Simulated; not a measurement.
# Cu2TaO3, r2SCAN with spin-orbit coupling: a self-consistent calculation at fixed positions

Program: an electronic-structure code (development build), plane waves with its own PAW datasets. The cell is a known structure type with other elements put in, at an estimated volume. It was generated, and needn't be a real material.

## Input

Lengths are in Å, energies in eV and positions fractional. Keys for the starting density, mixing and convergence are left out.

```yaml
crystal:
  lattice:
    - [2.616228, 4.531439, 0.0]
    - [-2.616228, 4.531439, 0.0]
    - [0.0, 0.0, 3.518461]
  atoms:
    - { symbol: Cu, position: [0.3333, 0.3334, 0.5], spin: 1, spin_axis: [0.31283, -0.87832, -0.36152] }
    - { symbol: Cu, position: [0.6666, 0.6667, 0.5], spin: 1, spin_axis: [0.31283, -0.87832, -0.36152] }
    - { symbol: Ta, position: [0.0, 0.0, 0.0] }
    - { symbol: O, position: [0.5, 0.5, 0.0] }
    - { symbol: O, position: [0.5, 0.0, 0.0] }
    - { symbol: O, position: [0.0, 0.5, 0.0] }
kpoints:
  mp_grid: { grid: [4, 4, 5], shift: [0.0, 0.0, 0.5] }
magnetization:
  noncollinear: true
  spin_orbit: true
scf:
  occupations: { method: cold, width: 0.0471 }
hamiltonian:
  pseudopotentials: { kind: paw_fr }
  xc: r2scan
total_charge: -1
basis:
  ecutwfc: 500
```

## Result

- Free energy: -24867.0411 eV per cell, -4144.5069 eV per atom (its zero depends on the PAW datasets)
- Energy extrapolated to zero smearing: -24867.0399 eV per cell
- Valence electrons: 70
- k-points at the start of the run: 80
- Spin: spinor wavefunctions
- Total spin moment of the cell: about (0.8, -2.3, -0.9) μB

Electrons near each atom are the smooth valence density's integral over a sphere (radii in Å: Cu 1.40, Ta 1.40, O 0.95). The spheres may overlap, only waves up to 11 Å⁻¹ are summed, and the values aren't ionic charges. The spin moments are the program's own, under a smooth weight round each atom that overlaps its neighbours', so an atom can show some of a neighbour's spin and they needn't add up to the total.

| Atom | Electrons | Spin moment (x, y, z), μB |
|---|---|---|
| Cu 1 | 18.22 | 0.08, -0.22, -0.09 |
| Cu 2 | 18.22 | 0.08, -0.22, -0.09 |
| Ta 3 | 10.57 | 0.28, -0.79, -0.32 |
| O 4 | 5.55 | 0.07, -0.19, -0.08 |
| O 5 | 5.56 | 0.06, -0.17, -0.07 |
| O 6 | 5.55 | 0.06, -0.16, -0.07 |

Long-wave Fourier components of the smooth valence density, as its integral over the cell times exp(-iG·r), in electrons:

| h k l | d, Å | Re | Im |
|---|---|---|---|
| 0 1 0 | 4.531 | -12.8 | 0.01 |
| 1 0 0 | 4.531 | -12.8 | -0.01 |
| 1 1 0 | 4.531 | -12.8 | 0.00 |
| 0 0 1 | 3.518 | -8.91 | 0.00 |
| 0 1 1 | 2.779 | 15.5 | 0.00 |
| 0 1 -1 | 2.779 | 15.5 | 0.00 |
| 1 0 1 | 2.779 | 15.5 | 0.00 |
| 1 0 -1 | 2.779 | 15.5 | 0.00 |
| 1 1 1 | 2.779 | 15.5 | 0.00 |
| 1 1 -1 | 2.779 | 15.5 | 0.00 |
| 1 -1 0 | 2.616 | 28.8 | 0.02 |
| 1 2 0 | 2.616 | 28.9 | -0.01 |
| 2 1 0 | 2.616 | 28.8 | 0.01 |
| 0 2 0 | 2.266 | 2.53 | 0.01 |

This state isn't known to be the ground state.
